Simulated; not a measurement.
# S6P2Hg2, PBE: a self-consistent calculation at fixed positions

Program: an electronic-structure code (development build), plane waves with its own PAW datasets. The cell matches entry 1537461 of the Crystallography Open Database, at 0.983 times its volume per atom.

## Input

Lengths are in Å, energies in eV and positions fractional. Keys for the starting density, mixing and convergence are left out.

```yaml
crystal:
  lattice:
    - [6.215788, 0.0, 0.0]
    - [-3.032543, 5.437223, 0.0]
    - [-1.915938, -1.946102, 6.537215]
  atoms:
    - { symbol: S, position: [0.0761, 0.3345, 0.1901] }
    - { symbol: S, position: [0.9239, 0.6655, 0.8099] }
    - { symbol: S, position: [0.2883, 0.2543, 0.7368] }
    - { symbol: S, position: [0.7117, 0.7457, 0.2632] }
    - { symbol: S, position: [0.5024, 0.1401, 0.2804] }
    - { symbol: S, position: [0.4976, 0.8599, 0.7196] }
    - { symbol: P, position: [0.4546, 0.4375, 0.3312] }
    - { symbol: P, position: [0.5454, 0.5625, 0.6688] }
    - { symbol: Hg, position: [0.8822, 0.2511, 0.661] }
    - { symbol: Hg, position: [0.1178, 0.7489, 0.339] }
kpoints:
  mp_grid: { grid: [4, 4, 3], shift: [0.5, 0.5, 0.0] }
magnetization:
  spin_polarized: false
scf:
  occupations: { method: fermi_dirac }
  lower_state_search: "off"
hamiltonian:
  pseudopotentials: { kind: paw }
  xc: pbe
basis:
  ecutwfc: 420
```

## Result

- Free energy: -34552.3365 eV per cell, -3455.2336 eV per atom (its zero depends on the PAW datasets)
- Energy extrapolated to zero smearing: -34552.3365 eV per cell
- Valence electrons: 86
- k-points at the start of the run: 24
- Spin: not polarised

Electrons near each atom are the smooth valence density's integral over a sphere (radii in Å: S 1.32, P 1.39, Hg 1.40). The spheres may overlap, only waves up to 11 Å⁻¹ are summed, and the values aren't ionic charges.

| Atom | Electrons |
|---|---|
| S 1 | 5.44 |
| S 2 | 5.44 |
| S 3 | 5.47 |
| S 4 | 5.47 |
| S 5 | 5.43 |
| S 6 | 5.43 |
| P 7 | 5.55 |
| P 8 | 5.55 |
| Hg 9 | 18.57 |
| Hg 10 | 18.57 |

Long-wave Fourier components of the smooth valence density, as the integral over the cell of the density times exp(-iG·r), in electrons:

| h k l | d, Å | Re | Im |
|---|---|---|---|
| 0 0 1 | 6.537 | -21.8 | 0.00 |
| 1 -1 0 | 5.336 | -13.4 | 0.00 |
| 0 1 0 | 5.211 | -5.66 | 0.00 |
| 1 0 0 | 5.039 | 15.0 | 0.00 |
| 1 0 -1 | 4.988 | 10.5 | 0.00 |
| 0 1 -1 | 4.796 | -20.3 | 0.00 |
| 1 -1 -1 | 4.357 | 25.5 | 0.00 |
| 1 -1 1 | 3.942 | -7.73 | 0.00 |
| 0 1 1 | 3.604 | 18.7 | 0.00 |
| 1 0 1 | 3.422 | -18.7 | 0.00 |
| 1 0 -2 | 3.375 | -18.1 | 0.00 |
| 0 0 2 | 3.269 | -29.1 | 0.00 |
| 0 1 -2 | 3.212 | 25.9 | 0.00 |
| 1 1 -1 | 3.141 | -29.6 | 0.00 |

This state isn't known to be the ground state.
